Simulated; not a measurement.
# Cl9Br2Sb, r2SCAN with spin-orbit coupling: a self-consistent calculation at fixed positions

Program: an electronic-structure code (development build), plane waves with its own PAW datasets. The cell is a known structure type with other elements put in, then strained and with its atoms displaced. It was generated, and needn't be a real material.

## Input

Lengths are in Å, energies in eV and positions fractional. Keys for the starting density, mixing and convergence are left out.

```yaml
crystal:
  lattice:
    - [6.610448, 0.078235, 0.214076]
    - [1.110112, 6.424337, -0.059347]
    - [1.109214, 0.026213, 7.249308]
  atoms:
    - { symbol: Cl, position: [0.745766, 0.708587, 0.436886] }
    - { symbol: Cl, position: [0.252041, 0.330134, 0.570576] }
    - { symbol: Cl, position: [0.844736, 0.241987, 0.521438] }
    - { symbol: Cl, position: [0.145069, 0.773166, 0.514023] }
    - { symbol: Br, position: [0.486499, 0.256572, 0.899349] }
    - { symbol: Br, position: [0.512826, 0.715122, 0.106742] }
    - { symbol: Sb, position: [0.048092, 0.502169, 0.471599] }
    - { symbol: Cl, position: [0.662968, 0.249992, 0.197888] }
    - { symbol: Cl, position: [0.331029, 0.748731, 0.838549] }
    - { symbol: Cl, position: [0.032505, 0.988361, 0.980523] }
    - { symbol: Cl, position: [0.102199, 0.488406, 0.194942] }
    - { symbol: Cl, position: [0.919263, 0.52524, 0.803472] }
kpoints:
  mp_grid: { grid: [3, 3, 3], shift: [0.0, 0.0, 0.5] }
magnetization:
  noncollinear: true
  spin_orbit: true
scf:
  occupations: { method: methfessel_paxton, width: 0.1248 }
hamiltonian:
  pseudopotentials: { kind: paw_fr }
  xc: r2scan
basis:
  ecutwfc: 500
```

## Result

- Free energy: -21809.9632 eV per cell, -1817.4969 eV per atom (its zero depends on the PAW datasets)
- Energy extrapolated to zero smearing: -21809.9690 eV per cell
- Valence electrons: 92
- k-points at the start of the run: 14
- Spin: spinor wavefunctions, with every site's spin moment under 0.01 μB

Electrons near each atom are the smooth valence density's integral over a sphere (radii in Å: Cl 1.28, Br 1.40, Sb 1.40). The spheres may overlap, only waves up to 11 Å⁻¹ are summed, and the values aren't ionic charges.

| Atom | Electrons |
|---|---|
| Cl 1 | 6.32 |
| Cl 2 | 6.90 |
| Cl 3 | 6.24 |
| Cl 4 | 6.54 |
| Br 5 | 5.83 |
| Br 6 | 5.81 |
| Sb 7 | 14.99 |
| Cl 8 | 5.91 |
| Cl 9 | 5.94 |
| Cl 10 | 5.94 |
| Cl 11 | 6.59 |
| Cl 12 | 6.29 |

Long-wave Fourier components of the smooth valence density, as its integral over the cell times exp(-iG·r), in electrons:

| h k l | d, Å | Re | Im |
|---|---|---|---|
| 0 0 1 | 7.209 | -11.6 | -0.71 |
| 0 1 0 | 6.411 | -23.6 | 1.42 |
| 1 0 0 | 6.395 | 17.7 | -5.36 |
| 1 0 1 | 5.287 | -12.7 | 1.29 |
| 1 1 0 | 5.003 | -6.54 | 5.36 |
| 0 1 -1 | 4.823 | 15.2 | -2.03 |
| 0 1 1 | 4.759 | 14.1 | 3.24 |
| 1 0 -1 | 4.402 | -23.9 | 0.45 |
| 1 1 1 | 4.391 | 18.3 | -2.77 |
| 1 -1 0 | 4.166 | -17.8 | 2.14 |
| 1 1 -1 | 3.877 | 12.3 | -6.32 |
| 1 -1 1 | 3.825 | 14.1 | -3.06 |
| 0 0 2 | 3.604 | 17.5 | 3.50 |
| 1 -1 -1 | 3.423 | 3.68 | -5.23 |

This state isn't known to be the ground state.
